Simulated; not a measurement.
# YRu2Ge2, a composed functional: a self-consistent calculation at fixed positions

Program: an electronic-structure code (development build), plane waves with its own PAW datasets. The cell is disordered. It was generated, and needn't be a real material.

## Input

Lengths are in Å, energies in eV and positions fractional. Keys for the starting density, mixing and convergence are left out.

```yaml
crystal:
  lattice:
    - [3.754861, -0.062463, -0.198101]
    - [-0.269481, 5.366977, 0.069425]
    - [-0.98707, 0.661696, 4.576413]
  atoms:
    - { symbol: "Y", position: [0.214355, 0.172126, 0.664652] }
    - { symbol: Ru, position: [0.593823, 0.696073, 0.83862] }
    - { symbol: Ru, position: [0.206608, 0.84929, 0.219813] }
    - { symbol: Ge, position: [0.843729, 0.274331, 0.080199] }
    - { symbol: Ge, position: [0.738193, 0.559999, 0.400617] }
kpoints:
  mp_grid: { grid: [5, 4, 4], shift: [0.5, 0.0, 0.0] }
magnetization:
  spin_polarized: false
scf:
  occupations: { method: cold, width: 0.0141 }
  lower_state_search: "off"
hamiltonian:
  pseudopotentials: { kind: paw }
  xc:
    exchange: { pbe: { weight: 1.0, kappa: 1.182, mu: 0.246 } }
    correlation: lyp
basis:
  ecutwfc: 420
```

## Result

- Free energy: -24291.9895 eV per cell, -4858.3979 eV per atom (its zero depends on the PAW datasets)
- Energy extrapolated to zero smearing: -24291.9895 eV per cell
- Valence electrons: 71
- k-points at the start of the run: 42
- Spin: not polarised

Electrons near each atom are the smooth valence density's integral over a sphere (radii in Å: Y 1.40, Ru 1.40, Ge 1.40). The spheres may overlap, only waves up to 11 Å⁻¹ are summed, and the values aren't ionic charges.

| Atom | Electrons |
|---|---|
| Y 1 | 9.14 |
| Ru 2 | 15.20 |
| Ru 3 | 15.21 |
| Ge 4 | 13.24 |
| Ge 5 | 13.40 |

Long-wave Fourier components of the smooth valence density, as its integral over the cell times exp(-iG·r), in electrons:

| h k l | d, Å | Re | Im |
|---|---|---|---|
| 0 1 0 | 5.301 | -5.84 | 8.76 |
| 0 0 1 | 4.511 | 5.97 | -7.54 |
| 0 1 1 | 3.724 | 6.47 | -2.65 |
| 1 0 0 | 3.628 | 0.28 | 8.67 |
| 1 0 -1 | 3.262 | 0.74 | 14.6 |
| 0 1 -1 | 3.205 | 2.58 | -2.11 |
| 1 -1 0 | 3.031 | 2.30 | -7.90 |
| 1 1 0 | 2.958 | 6.96 | -31.7 |
| 1 -1 -1 | 2.958 | 3.45 | -5.55 |
| 0 2 0 | 2.650 | -13.9 | -4.46 |
| 1 1 -1 | 2.627 | 11.4 | 12.5 |
| 1 0 1 | 2.530 | 1.65 | -6.75 |
| 0 2 1 | 2.452 | -2.59 | 3.12 |
| 1 1 1 | 2.345 | 7.50 | -13.7 |

This state isn't known to be the ground state.
